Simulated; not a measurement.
# H2, r2SCAN: a self-consistent calculation at fixed positions

Program: an electronic-structure code (development build), plane waves with its own PAW datasets. The system is an isolated atom, molecule or cluster in a periodic box.

## Input

Lengths are in Å, energies in eV and positions fractional. Keys for the starting density, mixing and convergence are left out.

```yaml
crystal:
  lattice:
    - [10.368639, 0.0, 0.0]
    - [0.0, 12.433032, 0.0]
    - [0.0, 0.0, 10.004094]
  atoms:
    - { symbol: H, position: [0.727118, 0.379569, 0.709555] }
    - { symbol: H, position: [0.714174, 0.328495, 0.725053] }
kpoints:
  mp_grid: { grid: [1, 1, 1], shift: [0.0, 0.0, 0.0] }
magnetization:
  spin_polarized: false
scf:
  occupations: { method: fermi_dirac }
  lower_state_search: "off"
hamiltonian:
  pseudopotentials: { kind: paw }
  xc: r2scan
basis:
  ecutwfc: 500
```

## Result

- Free energy: -31.7736 eV per cell, -15.8868 eV per atom (its zero depends on the PAW datasets)
- Energy extrapolated to zero smearing: -31.7736 eV per cell
- Valence electrons: 2
- k-points at the start of the run: 1
- Spin: not polarised

Electrons near each atom are the smooth valence density's integral over a sphere (radii in Å: H 0.66). The spheres may overlap, only waves up to 11 Å⁻¹ are summed, and the values aren't ionic charges.

| Atom | Electrons |
|---|---|
| H 1 | 0.87 |
| H 2 | 0.87 |

Long-wave Fourier components of the smooth valence density, as its integral over the cell times exp(-iG·r), in electrons:

| h k l | d, Å | Re | Im |
|---|---|---|---|
| 0 1 0 | 12.433 | -1.18 | -1.54 |
| 1 0 0 | 10.369 | -0.35 | 1.89 |
| 0 0 1 | 10.004 | -0.39 | 1.88 |
| 1 1 0 | 7.963 | 1.66 | -0.84 |
| 1 -1 0 | 7.963 | -1.25 | -1.39 |
| 0 1 1 | 7.794 | 1.68 | -0.81 |
| 0 1 -1 | 7.794 | -1.21 | 1.40 |
| 1 0 1 | 7.199 | -1.71 | -0.70 |
| 1 0 -1 | 7.199 | 1.85 | -0.04 |
| 1 1 1 | 6.230 | 0.47 | 1.73 |
| 1 1 -1 | 6.230 | -1.11 | -1.39 |
| 1 -1 1 | 6.230 | 1.55 | -0.90 |
| 1 -1 -1 | 6.230 | -1.07 | 1.46 |
| 0 2 0 | 6.216 | -0.46 | 1.70 |

This state isn't known to be the ground state.
